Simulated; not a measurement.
# K4Te8, BLYP: a self-consistent calculation at fixed positions

Program: an electronic-structure code (development build), plane waves with its own PAW datasets. The cell is a known structure type with other elements put in, at an estimated volume. It was generated, and needn't be a real material.

## Input

Lengths are in Å, energies in eV and positions fractional. Keys for the starting density, mixing and convergence are left out.

```yaml
crystal:
  lattice:
    - [6.762057, 0.0, 0.0]
    - [0.0, 3.763157, 0.0]
    - [0.0, 0.0, 15.1452]
  atoms:
    - { symbol: K, position: [0.5414, 0.0, 0.9851] }
    - { symbol: K, position: [0.4586, 0.5, 0.4851] }
    - { symbol: K, position: [0.9005, 0.5, 0.0] }
    - { symbol: K, position: [0.0995, 0.0, 0.5] }
    - { symbol: Te, position: [0.2941, 0.5, 0.0965] }
    - { symbol: Te, position: [0.7059, 0.0, 0.5965] }
    - { symbol: Te, position: [0.3559, 0.0, 0.3449] }
    - { symbol: Te, position: [0.6441, 0.5, 0.8449] }
    - { symbol: Te, position: [0.8517, 0.5, 0.3893] }
    - { symbol: Te, position: [0.1483, 0.0, 0.8893] }
    - { symbol: Te, position: [0.8002, 0.0, 0.14] }
    - { symbol: Te, position: [0.1998, 0.5, 0.64] }
kpoints:
  mp_grid: { grid: [3, 5, 2], shift: [0.0, 0.5, 0.5] }
magnetization:
  spin_polarized: false
scf:
  occupations: { method: cold, width: 0.0659 }
  lower_state_search: "off"
hamiltonian:
  pseudopotentials: { kind: paw }
  xc: blyp
basis:
  ecutwfc: 420
```

## Result

- Free energy: -62143.3543 eV per cell, -5178.6129 eV per atom (its zero depends on the PAW datasets)
- Energy extrapolated to zero smearing: -62143.3490 eV per cell
- Valence electrons: 164
- k-points at the start of the run: 6
- Spin: not polarised

Electrons near each atom are the smooth valence density's integral over a sphere (radii in Å: K 1.40, Te 1.40). The spheres may overlap, only waves up to 11 Å⁻¹ are summed, and the values aren't ionic charges.

| Atom | Electrons |
|---|---|
| K 1 | 8.16 |
| K 2 | 8.16 |
| K 3 | 8.16 |
| K 4 | 8.16 |
| Te 5 | 13.99 |
| Te 6 | 13.99 |
| Te 7 | 14.05 |
| Te 8 | 14.05 |
| Te 9 | 13.99 |
| Te 10 | 13.99 |
| Te 11 | 14.05 |
| Te 12 | 14.05 |

Long-wave Fourier components of the smooth valence density, as its integral over the cell times exp(-iG·r), in electrons:

| h k l | d, Å | Re | Im |
|---|---|---|---|
| 0 0 2 | 7.573 | 30.7 | 2.80 |
| 1 0 0 | 6.762 | -1.98 | 0.00 |
| 1 0 1 | 6.175 | 0.97 | 2.83 |
| 1 0 -1 | 6.175 | -0.97 | 2.83 |
| 1 0 2 | 5.044 | 2.73 | -3.51 |
| 1 0 -2 | 5.044 | 2.73 | 3.51 |
| 1 0 3 | 4.045 | 0.38 | -12.1 |
| 1 0 -3 | 4.045 | -0.38 | -12.1 |
| 0 0 4 | 3.786 | -51.2 | -9.45 |
| 0 1 1 | 3.652 | 0.43 | -7.54 |
| 0 1 -1 | 3.652 | 0.43 | 7.54 |
| 2 0 0 | 3.381 | -31.9 | 0.00 |
| 1 0 4 | 3.304 | -4.81 | 14.9 |
| 1 0 -4 | 3.304 | -4.81 | -14.9 |

This state isn't known to be the ground state.
